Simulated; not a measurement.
# NbIr3La2Fe2As2O2, a composed functional +U: a self-consistent calculation at fixed positions

Program: an electronic-structure code (development build), plane waves with its own PAW datasets. The cell is a stack of two films. It was generated, and needn't be a real material.

## Input

Lengths are in Å, energies in eV and positions fractional. Keys for the starting density, mixing and convergence are left out.

```yaml
crystal:
  lattice:
    - [4.041756, 0.018937, -0.019262]
    - [0.018937, 4.005342, -0.037642]
    - [-0.064498, -0.126043, 13.265507]
  atoms:
    - { symbol: Nb, position: [0.572873, 0.301338, 0.081988], spin: 1.0 }
    - { symbol: Ir, position: [0.129393, 0.738269, 0.048833], spin: 1.0 }
    - { symbol: Ir, position: [0.665047, 0.797584, 0.215508], spin: 1.0 }
    - { symbol: Ir, position: [0.146887, 0.273365, 0.210507], spin: 1.0 }
    - { symbol: La, position: [0.794548, 0.580852, 0.806063] }
    - { symbol: La, position: [0.285327, 0.040564, 0.61731] }
    - { symbol: Fe, position: [0.30856, 0.568968, 0.371673], spin: 4.0 }
    - { symbol: Fe, position: [0.786418, 0.110601, 0.359726], spin: 4.0 }
    - { symbol: As, position: [0.828536, 0.546631, 0.456546] }
    - { symbol: As, position: [0.386812, 0.067674, 0.93778] }
    - { symbol: O, position: [0.283805, 0.57223, 0.712651] }
    - { symbol: O, position: [0.83184, 0.067215, 0.711897] }
kpoints:
  mp_grid: { grid: [5, 5, 2], shift: [0.0, 0.0, 0.5] }
magnetization:
  spin_polarized: true
scf:
  occupations: { method: fermi_dirac, width: 0.0318 }
hamiltonian:
  pseudopotentials: { kind: paw }
  xc:
    exchange: { pbe: { weight: 1.0, kappa: 0.627, mu: 0.1571 } }
    correlation: lyp
  hubbard:
    projectors: all-electron-ortho-atomic
    sites:
      - { species: Fe, l: d, u_eff: 4.32 }
      - { species: Nb, l: d, u_eff: 2.29 }
basis:
  ecutwfc: 420
```

## Result

- Free energy: -72004.9337 eV per cell, -6000.4111 eV per atom (its zero depends on the PAW datasets)
- Energy extrapolated to zero smearing: -72004.9249 eV per cell
- Valence electrons: 160
- k-points at the start of the run: 25
- Spin: collinear
- Total spin moment of the cell: about 6.4 μB

Electrons near each atom are the smooth valence density's integral over a sphere (radii in Å: Nb 1.40, Ir 1.40, La 1.40, Fe 1.40, As 1.40, O 0.95). The spheres may overlap, only waves up to 11 Å⁻¹ are summed, and the values aren't ionic charges. The spin moments are the program's own, from other spheres that don't overlap.

| Atom | Electrons | Spin moment, μB |
|---|---|---|
| Nb 1 | 11.80 | -0.03 |
| Ir 2 | 16.12 | 0.03 |
| Ir 3 | 16.08 | 0.12 |
| Ir 4 | 16.10 | 0.16 |
| La 5 | 8.31 | 0.00 |
| La 6 | 8.31 | 0.00 |
| Fe 7 | 15.71 | 2.84 |
| Fe 8 | 15.92 | 2.77 |
| As 9 | 14.56 | -0.04 |
| As 10 | 14.68 | 0.00 |
| O 11 | 5.72 | 0.00 |
| O 12 | 5.73 | 0.00 |

Long-wave Fourier components of the smooth valence density, as its integral over the cell times exp(-iG·r), in electrons:

| h k l | d, Å | Re | Im |
|---|---|---|---|
| 0 0 1 | 13.263 | 5.98 | -36.9 |
| 0 0 2 | 6.632 | -6.96 | 5.95 |
| 0 0 3 | 4.421 | 14.9 | -18.8 |
| 1 0 0 | 4.042 | -1.47 | -1.83 |
| 0 1 0 | 4.005 | -3.62 | 0.91 |
| 1 0 -1 | 3.876 | -15.0 | -14.3 |
| 1 0 1 | 3.856 | -3.46 | -17.2 |
| 0 1 -1 | 3.854 | 15.7 | -6.82 |
| 0 1 1 | 3.814 | 11.4 | 6.63 |
| 1 0 -2 | 3.466 | 8.24 | -5.31 |
| 0 1 -2 | 3.457 | -3.73 | 10.1 |
| 1 0 2 | 3.437 | -12.5 | -10.8 |
| 0 1 2 | 3.400 | -2.35 | -1.76 |
| 0 0 4 | 3.316 | -3.16 | 17.7 |

This state isn't known to be the ground state.
